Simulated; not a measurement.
# F12Rb, r2SCAN: a self-consistent calculation at fixed positions

Program: an electronic-structure code (development build), plane waves with its own PAW datasets. The system is an isolated atom, molecule or cluster in a periodic box.

## Input

Lengths are in Å, energies in eV and positions fractional. Keys for the starting density, mixing and convergence are left out.

```yaml
crystal:
  lattice:
    - [15.638065, 0.0, 0.0]
    - [0.0, 15.638065, 0.0]
    - [0.0, 0.0, 15.638065]
  atoms:
    - { symbol: F, position: [0.483405802, 0.361715017, 0.361715017] }
    - { symbol: F, position: [0.638284983, 0.516594198, 0.361715017] }
    - { symbol: F, position: [0.638284983, 0.361715017, 0.516594198] }
    - { symbol: F, position: [0.361715017, 0.483405802, 0.361715017] }
    - { symbol: F, position: [0.516594198, 0.638284983, 0.361715017] }
    - { symbol: F, position: [0.361715017, 0.638284983, 0.516594198] }
    - { symbol: F, position: [0.516594198, 0.361715017, 0.638284983] }
    - { symbol: F, position: [0.361715017, 0.516594198, 0.638284983] }
    - { symbol: F, position: [0.361715017, 0.361715017, 0.483405802] }
    - { symbol: Rb, position: [0.5, 0.5, 0.5] }
    - { symbol: F, position: [0.483405802, 0.638284983, 0.638284983] }
    - { symbol: F, position: [0.638284983, 0.483405802, 0.638284983] }
    - { symbol: F, position: [0.638284983, 0.638284983, 0.483405802] }
kpoints:
  mp_grid: { grid: [1, 1, 1], shift: [0.0, 0.0, 0.0] }
magnetization:
  spin_polarized: true
scf:
  occupations: { method: methfessel_paxton, width: 0.0254 }
hamiltonian:
  pseudopotentials: { kind: paw }
  xc: r2scan
basis:
  ecutwfc: 500
```

## Result

- Free energy: -12957.3916 eV per cell, -996.7224 eV per atom (its zero depends on the PAW datasets)
- Energy extrapolated to zero smearing: -12957.3925 eV per cell
- Valence electrons: 93
- k-points at the start of the run: 1 (the crystal's symmetry wasn't imposed)
- Spin: collinear
- Total spin moment of the cell: about 11.0 μB

Electrons near each atom are the smooth valence density's integral over a sphere (radii in Å: F 0.96, Rb 1.40). The spheres may overlap, only waves up to 11 Å⁻¹ are summed, and the values aren't ionic charges. The spin moments are the program's own, from other spheres that don't overlap.

| Atom | Electrons | Spin moment, μB |
|---|---|---|
| F 1 | 6.30 | 0.92 |
| F 2 | 6.31 | 0.90 |
| F 3 | 6.30 | 0.90 |
| F 4 | 6.31 | 0.90 |
| F 5 | 6.30 | 0.92 |
| F 6 | 6.30 | 0.90 |
| F 7 | 6.31 | 0.90 |
| F 8 | 6.30 | 0.92 |
| F 9 | 6.30 | 0.90 |
| Rb 10 | 7.44 | -0.01 |
| F 11 | 6.31 | 0.90 |
| F 12 | 6.30 | 0.92 |
| F 13 | 6.30 | 0.90 |

Long-wave Fourier components of the smooth valence density, as its integral over the cell times exp(-iG·r), in electrons:

| h k l | d, Å | Re | Im |
|---|---|---|---|
| 0 0 1 | 15.638 | -71.9 | 0.00 |
| 0 1 0 | 15.638 | -71.9 | 0.00 |
| 1 0 0 | 15.638 | -71.9 | 0.00 |
| 0 1 1 | 11.058 | 54.9 | -0.01 |
| 0 1 -1 | 11.058 | 54.9 | 0.01 |
| 1 0 1 | 11.058 | 54.9 | 0.02 |
| 1 0 -1 | 11.058 | 54.9 | -0.02 |
| 1 1 0 | 11.058 | 54.8 | 0.00 |
| 1 -1 0 | 11.058 | 54.8 | 0.00 |
| 1 1 1 | 9.029 | -41.7 | 5.03 |
| 1 1 -1 | 9.029 | -41.7 | -5.03 |
| 1 -1 1 | 9.029 | -41.7 | -5.03 |
| 1 -1 -1 | 9.029 | -41.7 | 5.03 |
| 0 0 2 | 7.819 | 25.0 | 0.00 |

This state isn't known to be the ground state.
